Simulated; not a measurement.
# PLa, revPBE: a self-consistent calculation at fixed positions

Program: an electronic-structure code (development build), plane waves with its own PAW datasets. The system is an isolated atom, molecule or cluster in a periodic box.

## Input

Lengths are in Å, energies in eV and positions fractional. Keys for the starting density, mixing and convergence are left out.

```yaml
crystal:
  lattice:
    - [11.359226, 0.0, 0.0]
    - [0.0, 11.869423, 0.0]
    - [0.0, 0.0, 9.711782]
  atoms:
    - { symbol: P, position: [0.960329, 0.717922, 0.564047] }
    - { symbol: La, position: [0.207838, 0.503299, 0.612843] }
kpoints:
  mp_grid: { grid: [1, 1, 1], shift: [0.0, 0.0, 0.0] }
magnetization:
  spin_polarized: false
scf:
  occupations: { method: fermi_dirac, width: 0.1136 }
  lower_state_search: "off"
hamiltonian:
  pseudopotentials: { kind: paw }
  xc: revpbe
basis:
  ecutwfc: 420
```

## Result

- Free energy: -7008.5939 eV per cell, -3504.2970 eV per atom (its zero depends on the PAW datasets)
- Energy extrapolated to zero smearing: -7008.2493 eV per cell
- Valence electrons: 16
- k-points at the start of the run: 1
- Spin: not polarised

Electrons near each atom are the smooth valence density's integral over a sphere (radii in Å: P 1.39, La 1.40). The spheres may overlap, only waves up to 11 Å⁻¹ are summed, and the values aren't ionic charges.

| Atom | Electrons |
|---|---|
| P 1 | 3.81 |
| La 2 | 8.10 |

Long-wave Fourier components of the smooth valence density, as its integral over the cell times exp(-iG·r), in electrons:

| h k l | d, Å | Re | Im |
|---|---|---|---|
| 0 1 0 | 11.869 | -10.8 | 5.17 |
| 1 0 0 | 11.359 | 7.44 | -8.10 |
| 0 0 1 | 9.712 | -11.6 | 7.97 |
| 1 1 0 | 8.207 | -4.20 | 12.9 |
| 1 -1 0 | 8.207 | -2.43 | 3.88 |
| 0 1 1 | 7.516 | 5.59 | -10.2 |
| 0 1 -1 | 7.516 | 9.32 | 1.82 |
| 1 0 1 | 7.382 | -0.74 | 8.54 |
| 1 0 -1 | 7.382 | -10.7 | 2.15 |
| 1 1 1 | 6.268 | -3.43 | -11.4 |
| 1 1 -1 | 6.268 | 9.71 | -7.39 |
| 1 -1 1 | 6.268 | -1.71 | -3.49 |
| 1 -1 -1 | 6.268 | 5.04 | -0.59 |
| 0 2 0 | 5.935 | 4.23 | -2.00 |

This state isn't known to be the ground state.
